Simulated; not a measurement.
# Mn4Ir4, PBE: a self-consistent calculation at fixed positions

Program: an electronic-structure code (development build), plane waves with its own PAW datasets. The cell is strained, with displaced atoms. It was generated, and needn't be a real material.

## Input

Lengths are in Å, energies in eV and positions fractional. Keys for the starting density, mixing and convergence are left out.

```yaml
crystal:
  lattice:
    - [3.869844, -0.033085, -0.045737]
    - [-0.033085, 3.885704, -0.026918]
    - [-0.086444, -0.050875, 7.410774]
  atoms:
    - { symbol: Mn, position: [0.977901, 0.560327, 0.241728] }
    - { symbol: Mn, position: [0.030205, 0.516616, 0.746987] }
    - { symbol: Mn, position: [0.532633, 0.00196, 0.262313] }
    - { symbol: Mn, position: [0.540745, 0.010518, 0.763375] }
    - { symbol: Ir, position: [0.937675, 0.96739, 0.986322] }
    - { symbol: Ir, position: [0.958863, 0.994752, 0.487347] }
    - { symbol: Ir, position: [0.499519, 0.537049, 0.994604] }
    - { symbol: Ir, position: [0.487332, 0.531344, 0.490793] }
kpoints:
  mp_grid: { grid: [5, 5, 3], shift: [0.0, 0.5, 0.5] }
magnetization:
  spin_polarized: false
scf:
  occupations: { method: gaussian, width: 0.0347 }
  lower_state_search: "off"
hamiltonian:
  pseudopotentials: { kind: paw }
  xc: pbe
basis:
  ecutwfc: 420
```

## Result

- Free energy: -63335.0558 eV per cell, -7916.8820 eV per atom (its zero depends on the PAW datasets)
- Energy extrapolated to zero smearing: -63335.0527 eV per cell
- Valence electrons: 128
- k-points at the start of the run: 38
- Spin: not polarised

Electrons near each atom are the smooth valence density's integral over a sphere (radii in Å: Mn 1.40, Ir 1.40). The spheres may overlap, only waves up to 11 Å⁻¹ are summed, and the values aren't ionic charges.

| Atom | Electrons |
|---|---|
| Mn 1 | 14.87 |
| Mn 2 | 14.74 |
| Mn 3 | 14.96 |
| Mn 4 | 14.97 |
| Ir 5 | 16.32 |
| Ir 6 | 16.14 |
| Ir 7 | 16.20 |
| Ir 8 | 16.07 |

Long-wave Fourier components of the smooth valence density, as its integral over the cell times exp(-iG·r), in electrons:

| h k l | d, Å | Re | Im |
|---|---|---|---|
| 0 0 1 | 7.409 | 0.55 | -0.26 |
| 0 1 0 | 3.885 | 1.15 | 12.9 |
| 1 0 0 | 3.869 | -1.00 | 11.6 |
| 0 0 2 | 3.704 | 0.50 | 8.19 |
| 1 0 -1 | 3.463 | -3.19 | 2.11 |
| 0 1 -1 | 3.461 | -3.92 | 2.92 |
| 0 1 1 | 3.421 | 3.05 | 1.97 |
| 1 0 1 | 3.396 | 2.70 | 2.76 |
| 1 -1 0 | 2.765 | -2.33 | 8.11 |
| 1 1 0 | 2.718 | -4.04 | 14.9 |
| 1 0 -2 | 2.708 | -0.06 | 4.25 |
| 0 1 -2 | 2.700 | -0.33 | -3.75 |
| 0 1 2 | 2.662 | -0.62 | 7.62 |
| 1 0 2 | 2.644 | -2.97 | -2.33 |

This state isn't known to be the ground state.
